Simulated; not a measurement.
# In2Na2, a composed functional: a self-consistent calculation at fixed positions

Program: an electronic-structure code (development build), plane waves with its own PAW datasets. The cell is strained, with displaced atoms. It was generated, and needn't be a real material.

## Input

Lengths are in Å, energies in eV and positions fractional. Keys for the starting density, mixing and convergence are left out.

```yaml
crystal:
  lattice:
    - [-0.050312, 3.731506, 3.677852]
    - [3.544347, 0.113995, 3.513545]
    - [3.779587, 3.802439, -0.121245]
  atoms:
    - { symbol: In, position: [0.015077, 0.019696, 0.005006] }
    - { symbol: In, position: [0.199745, 0.246039, 0.272205] }
    - { symbol: Na, position: [0.448166, 0.562742, 0.462588] }
    - { symbol: Na, position: [0.711969, 0.827874, 0.739945] }
kpoints:
  mp_grid: { grid: [4, 5, 4], shift: [0.0, 0.5, 0.0] }
magnetization:
  spin_polarized: false
scf:
  occupations: { method: methfessel_paxton, width: 0.2289 }
  lower_state_search: "off"
hamiltonian:
  pseudopotentials: { kind: paw }
  xc: { exchange: { pbe: 0.28, b88: 0.72 }, correlation: lyp }
basis:
  ecutwfc: 420
```

## Result

- Free energy: -14194.7066 eV per cell, -3548.6766 eV per atom (its zero depends on the PAW datasets)
- Energy extrapolated to zero smearing: -14194.7069 eV per cell
- Valence electrons: 44
- k-points at the start of the run: 42
- Spin: not polarised

Electrons near each atom are the smooth valence density's integral over a sphere (radii in Å: In 1.40, Na 1.40). The spheres may overlap, only waves up to 11 Å⁻¹ are summed, and the values aren't ionic charges.

| Atom | Electrons |
|---|---|
| In 1 | 11.49 |
| In 2 | 11.51 |
| Na 3 | 8.34 |
| Na 4 | 8.31 |

Long-wave Fourier components of the smooth valence density, as its integral over the cell times exp(-iG·r), in electrons:

| h k l | d, Å | Re | Im |
|---|---|---|---|
| 0 0 1 | 4.417 | 0.70 | -4.36 |
| 1 0 0 | 4.307 | 3.90 | -5.35 |
| 1 1 1 | 4.225 | -1.28 | -1.46 |
| 0 1 0 | 4.055 | 6.30 | -1.27 |
| 1 0 1 | 3.706 | -0.72 | -0.97 |
| 0 1 1 | 3.675 | 0.50 | 1.47 |
| 1 1 0 | 3.648 | 0.50 | -3.60 |
| 1 0 -1 | 2.696 | 25.4 | 4.24 |
| 1 1 2 | 2.678 | 25.3 | 0.24 |
| 2 1 1 | 2.619 | 23.6 | 4.30 |
| 0 1 -1 | 2.581 | 23.1 | -6.44 |
| 1 -1 0 | 2.546 | 21.7 | 10.2 |
| 1 2 1 | 2.494 | 22.5 | -6.07 |
| 0 1 2 | 2.296 | -0.93 | -1.48 |

This state isn't known to be the ground state.
